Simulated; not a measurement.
# Mn2F4, r2SCAN: a self-consistent calculation at fixed positions

Program: an electronic-structure code (development build), plane waves with its own PAW datasets. The cell is a known structure type with other elements put in, at an estimated volume. It was generated, and needn't be a real material.

## Input

Lengths are in Å, energies in eV and positions fractional. Keys for the starting density, mixing and convergence are left out.

```yaml
crystal:
  lattice:
    - [5.02748976, 0.0, 0.0]
    - [0.0, 5.02748976, 0.0]
    - [0.0, 0.0, 3.30482882]
  atoms:
    - { symbol: Mn, position: [0.0, 0.0, 0.0], spin: 5.0 }
    - { symbol: Mn, position: [0.5, 0.5, 0.5], spin: -5.0 }
    - { symbol: F, position: [0.304, 0.304, 0.0] }
    - { symbol: F, position: [0.696, 0.696, 0.0] }
    - { symbol: F, position: [0.804, 0.196, 0.5] }
    - { symbol: F, position: [0.196, 0.804, 0.5] }
kpoints:
  mp_grid: { grid: [4, 4, 5], shift: [0.5, 0.5, 0.0] }
magnetization:
  spin_polarized: true
scf:
  occupations: { method: fermi_dirac, width: 0.0581 }
hamiltonian:
  pseudopotentials: { kind: paw }
  xc: r2scan
basis:
  ecutwfc: 500
```

## Result

- Free energy: -11052.6747 eV per cell, -1842.1125 eV per atom (its zero depends on the PAW datasets)
- Energy extrapolated to zero smearing: -11052.6747 eV per cell
- Valence electrons: 58
- k-points at the start of the run: 18
- Spin: collinear
- Total spin moment of the cell: about 0.0 μB

Electrons near each atom are the smooth valence density's integral over a sphere (radii in Å: Mn 1.40, F 0.96). The spheres may overlap, only waves up to 11 Å⁻¹ are summed, and the values aren't ionic charges. The spin moments are the program's own, from other spheres that don't overlap.

| Atom | Electrons | Spin moment, μB |
|---|---|---|
| Mn 1 | 13.92 | 4.29 |
| Mn 2 | 13.92 | -4.29 |
| F 3 | 6.74 | -0.03 |
| F 4 | 6.74 | -0.03 |
| F 5 | 6.74 | 0.03 |
| F 6 | 6.74 | 0.03 |

Long-wave Fourier components of the smooth valence density, as its integral over the cell times exp(-iG·r), in electrons:

| h k l | d, Å | Re | Im |
|---|---|---|---|
| 1 1 0 | 3.555 | 25.0 | 0.00 |
| 1 -1 0 | 3.555 | 25.0 | 0.00 |
| 0 1 1 | 2.762 | 12.6 | 0.00 |
| 0 1 -1 | 2.762 | 12.6 | 0.00 |
| 1 0 1 | 2.762 | 12.6 | 0.00 |
| 1 0 -1 | 2.762 | 12.6 | 0.00 |
| 0 2 0 | 2.514 | 3.20 | 0.00 |
| 2 0 0 | 2.514 | 3.20 | 0.00 |
| 1 1 1 | 2.421 | -17.1 | 0.00 |
| 1 1 -1 | 2.421 | -17.1 | 0.00 |
| 1 -1 1 | 2.421 | 17.1 | 0.00 |
| 1 -1 -1 | 2.421 | 17.1 | 0.00 |
| 1 2 0 | 2.248 | 10.7 | 0.00 |
| 1 -2 0 | 2.248 | -10.7 | 0.00 |

This state isn't known to be the ground state.
